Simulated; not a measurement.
# PLa, a composed functional: a self-consistent calculation at fixed positions

Program: an electronic-structure code (development build), plane waves with its own PAW datasets. The cell is a crystal's, with a point defect. It was generated, and needn't be a real material.

## Input

Lengths are in Å, energies in eV and positions fractional. Keys for the starting density, mixing and convergence are left out.

```yaml
crystal:
  lattice:
    - [0.028375, 2.994267, 2.916139]
    - [2.96296, 0.060387, 2.884127]
    - [2.917374, 2.916669, 0.105973]
  atoms:
    - { symbol: P, position: [0.572183, 0.542208, 0.322736] }
    - { symbol: La, position: [0.001315, 0.975499, 0.059677] }
kpoints:
  mp_grid: { grid: [3, 3, 3], shift: [0, 0, 0] }
magnetization:
  spin_polarized: false
scf:
  occupations: { method: cold, width: 0.0103 }
hamiltonian:
  pseudopotentials: { kind: paw }
  xc:
    exchange: pbe
    correlation: pbe
    exx: { coeff: 0.477, omega: 0.135 }
basis:
  ecutwfc: 420
```

## Result

The hybrid ran on the mesh above. Its free energy and density were then corrected to a 5×5×6 mesh, by adding the change that a PBE run showed between the two meshes.

- Free energy: -7017.4552 eV per cell, -3508.7276 eV per atom (its zero depends on the PAW datasets)
- Valence electrons: 16
- k-points at the start of the run: 14
- Spin: not polarised

Electrons near each atom are the smooth valence density's integral over a sphere (radii in Å: P 1.39, La 1.40). The spheres may overlap, only waves up to 11 Å⁻¹ are summed, and the values aren't ionic charges.

| Atom | Electrons |
|---|---|
| P 1 | 4.96 |
| La 2 | 8.40 |

Long-wave Fourier components of the smooth valence density, as its integral over the cell times exp(-iG·r), in electrons:

| h k l | d, Å | Re | Im |
|---|---|---|---|
| 1 1 1 | 3.423 | 2.50 | -2.05 |
| 1 0 0 | 3.377 | 2.64 | 1.00 |
| 0 1 0 | 3.327 | 2.40 | 1.32 |
| 0 0 1 | 3.258 | 3.31 | -3.76 |
| 0 1 1 | 2.925 | 4.86 | 0.57 |
| 1 0 1 | 2.923 | 4.92 | -0.26 |
| 1 1 0 | 2.844 | 4.82 | -0.63 |
| 2 1 1 | 2.089 | 1.96 | -0.41 |
| 1 -1 0 | 2.075 | 1.91 | -0.33 |
| 1 2 1 | 2.066 | 1.90 | -0.07 |
| 1 1 2 | 2.061 | 1.30 | -0.52 |
| 1 0 -1 | 2.013 | 1.33 | 0.21 |
| 0 1 -1 | 1.991 | 1.23 | 0.42 |
| 2 1 2 | 1.783 | 0.74 | -0.47 |

This state isn't known to be the ground state.
